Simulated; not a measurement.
# Mn6Ge6Y, r2SCAN: a self-consistent calculation at fixed positions

Program: an electronic-structure code (development build), plane waves with its own PAW datasets. The cell is a slab in vacuum. It was generated, and needn't be a real material.

## Input

Lengths are in Å, energies in eV and positions fractional. Keys for the starting density, mixing and convergence are left out.

```yaml
crystal:
  lattice:
    - [5.261325, 0.0, 0.0]
    - [2.574398, 4.593737, 0.0]
    - [0.0, 0.0, 17.021354]
  atoms:
    - { symbol: Mn, position: [0.48714, 0.490528, 0.080435] }
    - { symbol: Mn, position: [0.489108, 0.995428, 0.080498] }
    - { symbol: Mn, position: [0.001065, 0.540223, 0.072488] }
    - { symbol: Mn, position: [0.010375, 0.483271, 0.32846] }
    - { symbol: Mn, position: [0.513883, 0.022151, 0.324422] }
    - { symbol: Mn, position: [0.535379, 0.456067, 0.33305] }
    - { symbol: Ge, position: [0.321356, 0.32458, 0.207768] }
    - { symbol: Ge, position: [0.624478, 0.6436, 0.211014] }
    - { symbol: "Y", position: [0.01673, 0.004368, 0.204777] }
    - { symbol: Ge, position: [0.988269, 0.981227, 0.038615] }
    - { symbol: Ge, position: [0.03846, 0.957794, 0.363767] }
    - { symbol: Ge, position: [0.274223, 0.389059, 0.464946] }
    - { symbol: Ge, position: [0.696538, 0.626644, 0.468711] }
kpoints:
  mp_grid: { grid: [4, 4, 1], shift: [0.5, 0.5, 0.0] }
magnetization:
  spin_polarized: false
scf:
  occupations: { method: fermi_dirac }
  lower_state_search: "off"
hamiltonian:
  pseudopotentials: { kind: paw }
  xc: r2scan
basis:
  ecutwfc: 500
```

## Result

- Free energy: -53092.0188 eV per cell, -4084.0014 eV per atom (its zero depends on the PAW datasets)
- Energy extrapolated to zero smearing: -53091.6900 eV per cell
- Valence electrons: 185
- k-points at the start of the run: 8
- Spin: not polarised

Electrons near each atom are the smooth valence density's integral over a sphere (radii in Å: Mn 1.40, Ge 1.40, Y 1.40). The spheres may overlap, only waves up to 11 Å⁻¹ are summed, and the values aren't ionic charges.

| Atom | Electrons |
|---|---|
| Mn 1 | 14.42 |
| Mn 2 | 14.34 |
| Mn 3 | 14.37 |
| Mn 4 | 14.61 |
| Mn 5 | 14.59 |
| Mn 6 | 14.66 |
| Ge 7 | 13.20 |
| Ge 8 | 13.15 |
| Y 9 | 8.97 |
| Ge 10 | 12.94 |
| Ge 11 | 12.92 |
| Ge 12 | 12.66 |
| Ge 13 | 12.59 |

Long-wave Fourier components of the smooth valence density, as the integral over the cell of the density times exp(-iG·r), in electrons:

| h k l | d, Å | Re | Im |
|---|---|---|---|
| 0 0 1 | 17.021 | 5.47 | -116 |
| 0 0 2 | 8.511 | 2.97 | -0.30 |
| 0 0 3 | 5.674 | 20.1 | -42.0 |
| 0 1 0 | 4.594 | -23.5 | 0.05 |
| 1 0 0 | 4.590 | -13.3 | -4.48 |
| 1 1 0 | 4.542 | -13.6 | 5.51 |
| 0 1 1 | 4.435 | 11.5 | 16.3 |
| 0 1 -1 | 4.435 | 18.0 | -9.24 |
| 1 0 1 | 4.431 | -0.20 | 11.7 |
| 1 0 -1 | 4.431 | 6.69 | -13.9 |
| 1 1 1 | 4.388 | 10.4 | 12.0 |
| 1 1 -1 | 4.388 | 6.46 | -4.42 |
| 0 0 4 | 4.255 | -2.88 | -37.9 |
| 0 1 2 | 4.043 | 0.27 | 7.34 |

This state isn't known to be the ground state. Spin polarisation was switched off, and a magnetic state may lie much lower.
